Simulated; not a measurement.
# S4Na2Sb2, PBE with spin-orbit coupling: a self-consistent calculation at fixed positions

Program: an electronic-structure code (development build), plane waves with its own PAW datasets. The cell is a crystal's, with a point defect. It was generated, and needn't be a real material. It carries a charge of +1 e.

## Input

Lengths are in Å, energies in eV and positions fractional. Keys for the starting density, mixing and convergence are left out.

```yaml
crystal:
  lattice:
    - [5.798449, 0.023867, -0.032865]
    - [0.016771, 5.837485, -0.052851]
    - [-2.74948, -2.794038, 5.739688]
  atoms:
    - { symbol: S, position: [0.360241, 0.643644, 0.725497] }
    - { symbol: Na, position: [0.646131, 0.393164, 0.245102] }
    - { symbol: Na, position: [0.313641, 0.150036, 0.742784] }
    - { symbol: S, position: [0.686621, 0.883287, 0.273351] }
    - { symbol: Sb, position: [0.118179, 0.89421, 0.269171] }
    - { symbol: Sb, position: [0.87733, 0.112419, 0.743252] }
    - { symbol: S, position: [0.1321, 0.304528, 0.223404] }
    - { symbol: S, position: [0.862786, 0.737189, 0.760883] }
kpoints:
  mp_grid: { grid: [4, 4, 3], shift: [0.5, 0.0, 0.0] }
magnetization:
  noncollinear: true
  spin_orbit: true
scf:
  occupations: { method: fermi_dirac }
hamiltonian:
  pseudopotentials: { kind: paw_fr }
  xc: pbe
total_charge: 1
basis:
  ecutwfc: 420
```

## Result

- Free energy: -19561.1240 eV per cell, -2445.1405 eV per atom (its zero depends on the PAW datasets)
- Energy extrapolated to zero smearing: -19561.0507 eV per cell
- Valence electrons: 71
- k-points at the start of the run: 24
- Spin: spinor wavefunctions, with every site's spin moment under 0.01 μB

Electrons near each atom are the smooth valence density's integral over a sphere (radii in Å: S 1.32, Na 1.40, Sb 1.40). The spheres may overlap, only waves up to 11 Å⁻¹ are summed, and the values aren't ionic charges.

| Atom | Electrons |
|---|---|
| S 1 | 4.88 |
| Na 2 | 8.20 |
| Na 3 | 8.45 |
| S 4 | 5.17 |
| Sb 5 | 12.86 |
| Sb 6 | 13.16 |
| S 7 | 5.15 |
| S 8 | 5.20 |

Long-wave Fourier components of the smooth valence density, as the integral over the cell of the density times exp(-iG·r), in electrons:

| h k l | d, Å | Re | Im |
|---|---|---|---|
| 0 0 1 | 5.699 | -2.55 | 0.17 |
| 0 1 0 | 5.227 | 15.9 | -4.77 |
| 1 0 0 | 5.214 | 11.2 | 0.08 |
| 0 1 -1 | 5.164 | -9.66 | -7.32 |
| 1 0 -1 | 5.122 | 2.14 | 0.37 |
| 1 1 -1 | 4.127 | 1.56 | 6.16 |
| 1 -1 0 | 4.099 | 11.4 | -5.40 |
| 1 1 0 | 3.385 | 14.2 | -1.65 |
| 1 -1 1 | 3.336 | -15.1 | 2.44 |
| 1 -1 -1 | 3.320 | 15.0 | -1.81 |
| 1 1 -2 | 3.302 | -12.7 | 0.91 |
| 1 0 1 | 3.210 | -0.51 | 1.31 |
| 0 1 1 | 3.206 | 5.40 | 4.88 |
| 0 1 -2 | 3.163 | -8.05 | 3.64 |

This state isn't known to be the ground state.
